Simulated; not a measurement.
# Pb2Pt4O8, a composed functional: a self-consistent calculation at fixed positions

Program: an electronic-structure code (development build), plane waves with its own PAW datasets. The cell is a known structure type with other elements put in, at an estimated volume, with no exact symmetry. It was generated, and needn't be a real material.

## Input

Lengths are in Å, energies in eV and positions fractional. Keys for the starting density, mixing and convergence are left out.

```yaml
crystal:
  lattice:
    - [6.11964769, -0.00650956, -0.00029607]
    - [-2.84395708, 6.05426496, 0.00147936]
    - [-1.78847588, -1.61664736, 5.03605574]
  atoms:
    - { symbol: Pb, position: [0.767664, 0.856088, 0.136614] }
    - { symbol: Pb, position: [0.229943, 0.129207, 0.850236] }
    - { symbol: Pt, position: [0.028149, 0.526457, 0.467008] }
    - { symbol: Pt, position: [0.507746, 0.998657, 0.495609] }
    - { symbol: Pt, position: [0.940625, 0.477204, 0.948837] }
    - { symbol: Pt, position: [0.503013, 0.489354, 0.543359] }
    - { symbol: O, position: [0.630287, 0.307997, 0.369379] }
    - { symbol: O, position: [0.415193, 0.710024, 0.690751] }
    - { symbol: O, position: [0.355691, 0.506242, 0.121875] }
    - { symbol: O, position: [0.672586, 0.487656, 0.883394] }
    - { symbol: O, position: [0.169342, 0.870988, 0.176207] }
    - { symbol: O, position: [0.808285, 0.158809, 0.86728] }
    - { symbol: O, position: [0.152046, 0.287604, 0.478637] }
    - { symbol: O, position: [0.854013, 0.707611, 0.512036] }
kpoints:
  mp_grid: { grid: [4, 3, 4], shift: [0.0, 0.5, 0.5] }
magnetization:
  spin_polarized: false
scf:
  occupations: { method: fermi_dirac, width: 0.0265 }
  lower_state_search: "off"
hamiltonian:
  pseudopotentials: { kind: paw }
  xc: { exchange: r2scan, correlation: pbesol }
basis:
  ecutwfc: 500
```

## Result

- Free energy: -78616.4863 eV per cell, -5615.4633 eV per atom (its zero depends on the PAW datasets)
- Energy extrapolated to zero smearing: -78616.4808 eV per cell
- Valence electrons: 148
- k-points at the start of the run: 24
- Spin: not polarised

Electrons near each atom are the smooth valence density's integral over a sphere (radii in Å: Pb 1.40, Pt 1.40, O 0.95). The spheres may overlap, only waves up to 11 Å⁻¹ are summed, and the values aren't ionic charges.

| Atom | Electrons |
|---|---|
| Pb 1 | 11.86 |
| Pb 2 | 11.78 |
| Pt 3 | 17.31 |
| Pt 4 | 17.00 |
| Pt 5 | 18.16 |
| Pt 6 | 17.83 |
| O 7 | 5.69 |
| O 8 | 5.76 |
| O 9 | 5.58 |
| O 10 | 6.25 |
| O 11 | 5.66 |
| O 12 | 5.75 |
| O 13 | 5.79 |
| O 14 | 5.72 |

Long-wave Fourier components of the smooth valence density, as the integral over the cell of the density times exp(-iG·r), in electrons:

| h k l | d, Å | Re | Im |
|---|---|---|---|
| 0 1 0 | 5.761 | -25.7 | -0.51 |
| 1 -1 0 | 5.317 | -8.00 | -5.58 |
| 0 0 1 | 5.036 | -18.4 | 5.25 |
| 1 0 0 | 5.034 | -1.85 | 5.54 |
| 1 0 -1 | 4.660 | 19.8 | 11.1 |
| 0 1 -1 | 4.542 | -3.00 | 3.07 |
| 1 -1 -1 | 3.983 | 6.47 | -2.00 |
| 1 -1 1 | 3.399 | 7.33 | 0.18 |
| 1 1 -1 | 3.346 | -10.7 | -12.3 |
| 0 1 1 | 3.322 | 15.3 | -6.66 |
| 1 -2 0 | 3.305 | 3.52 | 2.24 |
| 1 1 0 | 3.104 | -17.5 | -3.25 |
| 1 0 1 | 2.992 | 19.9 | 2.16 |
| 2 -1 -1 | 2.957 | -27.9 | -5.22 |

This state isn't known to be the ground state.
